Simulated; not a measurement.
# Na6Sb2S8, r2SCAN: a self-consistent calculation at fixed positions

Program: an electronic-structure code (development build), plane waves with its own PAW datasets. The cell is a known structure type with other elements put in, then strained and with its atoms displaced. It was generated, and needn't be a real material.

## Input

Lengths are in Å, energies in eV and positions fractional. Keys for the starting density, mixing and convergence are left out.

```yaml
crystal:
  lattice:
    - [7.182111, -0.059913, -0.02245]
    - [-0.059913, 6.9451, 0.115796]
    - [-0.022851, 0.117868, 7.493915]
  atoms:
    - { symbol: Na, position: [0.991849, 0.512721, 0.433432] }
    - { symbol: Na, position: [0.502684, 0.988804, 0.56417] }
    - { symbol: Na, position: [0.484004, 0.987812, 0.071122] }
    - { symbol: Na, position: [0.002125, 0.504786, 0.939296] }
    - { symbol: Na, position: [0.004752, 0.028752, 0.99888] }
    - { symbol: Na, position: [0.493849, 0.488093, 0.497192] }
    - { symbol: Sb, position: [0.035527, 0.997017, 0.489854] }
    - { symbol: Sb, position: [0.513478, 0.501555, 0.008599] }
    - { symbol: S, position: [0.30743, 0.362023, 0.161941] }
    - { symbol: S, position: [0.322103, 0.674975, 0.845675] }
    - { symbol: S, position: [0.670178, 0.654795, 0.174607] }
    - { symbol: S, position: [0.625561, 0.317265, 0.848263] }
    - { symbol: S, position: [0.830526, 0.168964, 0.326214] }
    - { symbol: S, position: [0.836726, 0.795599, 0.669727] }
    - { symbol: S, position: [0.20043, 0.837974, 0.357504] }
    - { symbol: S, position: [0.151257, 0.203661, 0.659959] }
kpoints:
  mp_grid: { grid: [3, 3, 3], shift: [0.5, 0.5, 0.5] }
magnetization:
  spin_polarized: false
scf:
  occupations: { method: fermi_dirac }
  lower_state_search: "off"
hamiltonian:
  pseudopotentials: { kind: paw }
  xc: r2scan
basis:
  ecutwfc: 500
```

## Result

- Free energy: -29183.4206 eV per cell, -1823.9638 eV per atom (its zero depends on the PAW datasets)
- Energy extrapolated to zero smearing: -29183.4206 eV per cell
- Valence electrons: 132
- k-points at the start of the run: 14
- Spin: not polarised

Electrons near each atom are the smooth valence density's integral over a sphere (radii in Å: Na 1.40, Sb 1.40, S 1.32). The spheres may overlap, only waves up to 11 Å⁻¹ are summed, and the values aren't ionic charges.

| Atom | Electrons |
|---|---|
| Na 1 | 8.25 |
| Na 2 | 8.19 |
| Na 3 | 8.21 |
| Na 4 | 8.23 |
| Na 5 | 8.14 |
| Na 6 | 8.16 |
| Sb 7 | 14.13 |
| Sb 8 | 14.58 |
| S 9 | 5.67 |
| S 10 | 5.55 |
| S 11 | 5.79 |
| S 12 | 5.83 |
| S 13 | 5.46 |
| S 14 | 5.36 |
| S 15 | 5.90 |
| S 16 | 5.60 |

Long-wave Fourier components of the smooth valence density, as the integral over the cell of the density times exp(-iG·r), in electrons:

| h k l | d, Å | Re | Im |
|---|---|---|---|
| 0 0 1 | 7.491 | 0.11 | -2.45 |
| 1 0 0 | 7.181 | -0.69 | -4.26 |
| 0 1 0 | 6.942 | -2.78 | 0.50 |
| 1 0 -1 | 5.199 | -17.7 | 2.00 |
| 0 1 1 | 5.176 | -18.0 | -1.83 |
| 1 0 1 | 5.169 | -17.1 | 2.92 |
| 1 -1 0 | 5.034 | 15.7 | -2.17 |
| 0 1 -1 | 5.011 | -17.4 | -1.81 |
| 1 1 0 | 4.950 | 15.3 | -5.09 |
| 1 -1 -1 | 4.232 | -0.40 | 3.81 |
| 1 1 1 | 4.166 | -1.47 | -2.12 |
| 1 -1 1 | 4.126 | 1.24 | 3.19 |
| 1 1 -1 | 4.094 | 3.79 | 2.24 |
| 0 0 2 | 3.745 | 41.4 | 0.81 |

This state isn't known to be the ground state.
